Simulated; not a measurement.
# Ho4Rb2Cu2S8, r2SCAN: a self-consistent calculation at fixed positions

Program: an electronic-structure code (development build), plane waves with its own PAW datasets. The cell is a known structure type with other elements put in, then strained and with its atoms displaced. It was generated, and needn't be a real material.

## Input

Lengths are in Å, energies in eV and positions fractional. Keys for the starting density, mixing and convergence are left out.

```yaml
crystal:
  lattice:
    - [3.983386, -0.04394, 0.023185]
    - [2.066935, -6.429016, -0.102358]
    - [-0.080012, -0.229647, -12.993306]
  atoms:
    - { symbol: Ho, position: [0.360259, 0.273251, 0.940267] }
    - { symbol: Ho, position: [0.631778, 0.731583, 0.44595] }
    - { symbol: Ho, position: [0.653099, 0.727024, 0.058592] }
    - { symbol: Ho, position: [0.359409, 0.263763, 0.561412] }
    - { symbol: Rb, position: [0.119452, 0.79318, 0.743264] }
    - { symbol: Rb, position: [0.936285, 0.200714, 0.248569] }
    - { symbol: Cu, position: [0.819386, 0.336984, 0.757366] }
    - { symbol: Cu, position: [0.159967, 0.668904, 0.250949] }
    - { symbol: S, position: [0.442729, 0.134684, 0.754458] }
    - { symbol: S, position: [0.583105, 0.834396, 0.250166] }
    - { symbol: S, position: [0.267397, 0.483817, 0.393673] }
    - { symbol: S, position: [0.750708, 0.515903, 0.895785] }
    - { symbol: S, position: [0.729869, 0.52204, 0.612001] }
    - { symbol: S, position: [0.261324, 0.486419, 0.116595] }
    - { symbol: S, position: [0.982685, 0.006631, 0.004202] }
    - { symbol: S, position: [0.006986, 0.004867, 0.495181] }
kpoints:
  mp_grid: { grid: [5, 3, 2], shift: [0.5, 0.0, 0.5] }
magnetization:
  spin_polarized: false
scf:
  occupations: { method: fermi_dirac, width: 0.0441 }
  lower_state_search: standard
hamiltonian:
  pseudopotentials: { kind: paw }
  xc: r2scan
basis:
  ecutwfc: 500
```

## Result

- Free energy: -72403.1523 eV per cell, -4525.1970 eV per atom (its zero depends on the PAW datasets)
- Energy extrapolated to zero smearing: -72402.9152 eV per cell
- Valence electrons: 188
- k-points at the start of the run: 15
- Spin: not polarised

Electrons near each atom are the smooth valence density's integral over a sphere (radii in Å: Ho 1.40, Rb 1.40, Cu 1.40, S 1.32). The spheres may overlap, only waves up to 11 Å⁻¹ are summed, and the values aren't ionic charges.

| Atom | Electrons |
|---|---|
| Ho 1 | 19.05 |
| Ho 2 | 19.05 |
| Ho 3 | 19.05 |
| Ho 4 | 19.01 |
| Rb 5 | 7.53 |
| Rb 6 | 7.53 |
| Cu 7 | 18.99 |
| Cu 8 | 19.20 |
| S 9 | 5.54 |
| S 10 | 5.61 |
| S 11 | 5.62 |
| S 12 | 5.67 |
| S 13 | 5.62 |
| S 14 | 5.64 |
| S 15 | 5.44 |
| S 16 | 5.44 |

Long-wave Fourier components of the smooth valence density, as its integral over the cell times exp(-iG·r), in electrons:

| h k l | d, Å | Re | Im |
|---|---|---|---|
| 0 0 1 | 12.986 | 0.44 | 0.47 |
| 0 0 2 | 6.493 | 9.02 | 0.13 |
| 0 1 0 | 6.403 | -26.9 | 0.82 |
| 0 1 1 | 5.826 | 47.4 | -1.60 |
| 0 1 -1 | 5.663 | -50.6 | -1.47 |
| 0 1 2 | 4.643 | 9.71 | -0.94 |
| 0 1 -2 | 4.480 | 5.08 | 0.95 |
| 0 0 3 | 4.329 | -2.66 | 0.95 |
| 1 1 0 | 3.828 | -17.9 | -0.61 |
| 1 0 0 | 3.778 | -15.2 | 0.46 |
| 1 1 -1 | 3.673 | -10.6 | 0.05 |
| 1 1 1 | 3.670 | 9.49 | 2.63 |
| 1 0 -1 | 3.650 | 12.9 | 6.52 |
| 0 1 3 | 3.647 | 30.2 | 1.20 |

This state isn't known to be the ground state.
